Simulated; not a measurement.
# Ag2O4Rb2, r2SCAN: a self-consistent calculation at fixed positions

Program: an electronic-structure code (development build), plane waves with its own PAW datasets. The cell is a known structure type with other elements put in, at an estimated volume, with no exact symmetry. It was generated, and needn't be a real material.

## Input

Lengths are in Å, energies in eV and positions fractional. Keys for the starting density, mixing and convergence are left out.

```yaml
crystal:
  lattice:
    - [4.90187455, 0.00188076, -0.01175876]
    - [2.4485719, -6.2294629, 0.03930918]
    - [0.0133582, 0.0408281, -5.52905792]
  atoms:
    - { symbol: Ag, position: [0.037745, 0.982562, 0.73351] }
    - { symbol: Ag, position: [0.975143, 0.031487, 0.235714] }
    - { symbol: O, position: [0.063032, 0.80873, 0.987971] }
    - { symbol: O, position: [0.880088, 0.2327, 0.495104] }
    - { symbol: O, position: [0.913165, 0.201897, 0.993151] }
    - { symbol: O, position: [0.086227, 0.805177, 0.487082] }
    - { symbol: Rb, position: [0.29499, 0.400413, 0.719171] }
    - { symbol: Rb, position: [0.690582, 0.624946, 0.248419] }
kpoints:
  mp_grid: { grid: [4, 3, 3], shift: [0.0, 0.0, 0.5] }
magnetization:
  spin_polarized: false
scf:
  occupations: { method: gaussian, width: 0.051 }
  lower_state_search: "off"
hamiltonian:
  pseudopotentials: { kind: paw }
  xc: r2scan
basis:
  ecutwfc: 500
```

## Result

- Free energy: -24031.4497 eV per cell, -3003.9312 eV per atom (its zero depends on the PAW datasets)
- Energy extrapolated to zero smearing: -24031.4497 eV per cell
- Valence electrons: 80
- k-points at the start of the run: 19
- Spin: not polarised

Electrons near each atom are the smooth valence density's integral over a sphere (radii in Å: Ag 1.40, O 0.95, Rb 1.40). The spheres may overlap, only waves up to 11 Å⁻¹ are summed, and the values aren't ionic charges.

| Atom | Electrons |
|---|---|
| Ag 1 | 19.32 |
| Ag 2 | 19.35 |
| O 3 | 5.76 |
| O 4 | 5.68 |
| O 5 | 5.83 |
| O 6 | 5.81 |
| Rb 7 | 7.47 |
| Rb 8 | 7.47 |

Long-wave Fourier components of the smooth valence density, as the integral over the cell of the density times exp(-iG·r), in electrons:

| h k l | d, Å | Re | Im |
|---|---|---|---|
| 0 1 0 | 6.230 | 28.8 | -1.06 |
| 0 0 1 | 5.529 | -1.51 | -0.11 |
| 1 0 0 | 4.563 | 44.7 | 0.23 |
| 1 1 0 | 4.560 | 42.5 | -2.25 |
| 0 1 -1 | 4.165 | -1.25 | 0.73 |
| 0 1 1 | 4.105 | 4.68 | 0.16 |
| 1 0 1 | 3.536 | 15.8 | 1.62 |
| 1 1 -1 | 3.519 | 7.68 | -0.65 |
| 1 1 1 | 3.517 | -8.42 | -0.21 |
| 1 0 -1 | 3.502 | -13.6 | 1.02 |
| 1 -1 0 | 3.170 | 26.8 | 0.06 |
| 1 2 0 | 3.168 | 25.1 | -3.66 |
| 0 2 0 | 3.115 | 10.1 | 0.10 |
| 1 -1 1 | 2.767 | 5.72 | 0.55 |

This state isn't known to be the ground state.
